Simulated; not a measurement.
# Se6Tl4Sn2, PBE: a self-consistent calculation at fixed positions

Program: an electronic-structure code (development build), plane waves with its own PAW datasets. The cell is a slab in vacuum. It was generated, and needn't be a real material.

## Input

Lengths are in Å, energies in eV and positions fractional. Keys for the starting density, mixing and convergence are left out.

```yaml
crystal:
  lattice:
    - [7.72927, 0.0, 0.0]
    - [-0.822701, 12.165179, 0.0]
    - [0.0, 0.0, 12.451593]
  atoms:
    - { symbol: Se, position: [0.022627, 0.18538, 0.146821] }
    - { symbol: Se, position: [0.995814, 0.87338, 0.219039] }
    - { symbol: Tl, position: [0.258651, 0.009144, 0.044123] }
    - { symbol: Tl, position: [0.765207, 0.986573, 0.042729] }
    - { symbol: Tl, position: [0.204374, 0.690117, 0.08191] }
    - { symbol: Tl, position: [0.810199, 0.366221, 0.268092] }
    - { symbol: Sn, position: [0.244135, 0.335428, 0.132835] }
    - { symbol: Sn, position: [0.751559, 0.741235, 0.24057] }
    - { symbol: Se, position: [0.530464, 0.200746, 0.164938] }
    - { symbol: Se, position: [0.471044, 0.855973, 0.213579] }
    - { symbol: Se, position: [0.281886, 0.493825, 0.270058] }
    - { symbol: Se, position: [0.749182, 0.588658, 0.091563] }
kpoints:
  mp_grid: { grid: [3, 2, 1], shift: [0.5, 0.5, 0.0] }
magnetization:
  spin_polarized: false
scf:
  occupations: { method: fermi_dirac }
  lower_state_search: "off"
hamiltonian:
  pseudopotentials: { kind: paw }
  xc: pbe
basis:
  ecutwfc: 420
```

## Result

- Free energy: -90639.6790 eV per cell, -7553.3066 eV per atom (its zero depends on the PAW datasets)
- Energy extrapolated to zero smearing: -90639.5495 eV per cell
- Valence electrons: 176
- k-points at the start of the run: 3
- Spin: not polarised

Electrons near each atom are the smooth valence density's integral over a sphere (radii in Å: Se 1.40, Tl 1.40, Sn 1.40). The spheres may overlap, only waves up to 11 Å⁻¹ are summed, and the values aren't ionic charges.

| Atom | Electrons |
|---|---|
| Se 1 | 14.96 |
| Se 2 | 14.97 |
| Tl 3 | 11.12 |
| Tl 4 | 11.12 |
| Tl 5 | 11.11 |
| Tl 6 | 11.12 |
| Sn 7 | 12.16 |
| Sn 8 | 12.20 |
| Se 9 | 14.76 |
| Se 10 | 14.81 |
| Se 11 | 14.80 |
| Se 12 | 14.80 |

Long-wave Fourier components of the smooth valence density, as its integral over the cell times exp(-iG·r), in electrons:

| h k l | d, Å | Re | Im |
|---|---|---|---|
| 0 0 1 | 12.452 | 78.1 | -129 |
| 0 1 0 | 12.165 | 6.89 | 6.33 |
| 0 1 1 | 8.702 | 20.3 | 2.92 |
| 0 1 -1 | 8.702 | 12.6 | -2.76 |
| 1 0 0 | 7.712 | 5.72 | -1.67 |
| 1 -1 0 | 6.722 | 14.2 | 3.70 |
| 1 0 1 | 6.556 | 4.40 | -6.43 |
| 1 0 -1 | 6.556 | 4.09 | -1.14 |
| 1 1 0 | 6.323 | -10.1 | 2.39 |
| 0 0 2 | 6.226 | -44.9 | -79.9 |
| 0 2 0 | 6.083 | -9.80 | 10.7 |
| 1 -1 1 | 5.915 | 13.8 | -16.9 |
| 1 -1 -1 | 5.915 | 1.37 | 5.96 |
| 1 1 1 | 5.638 | -2.66 | 4.42 |

This state isn't known to be the ground state.
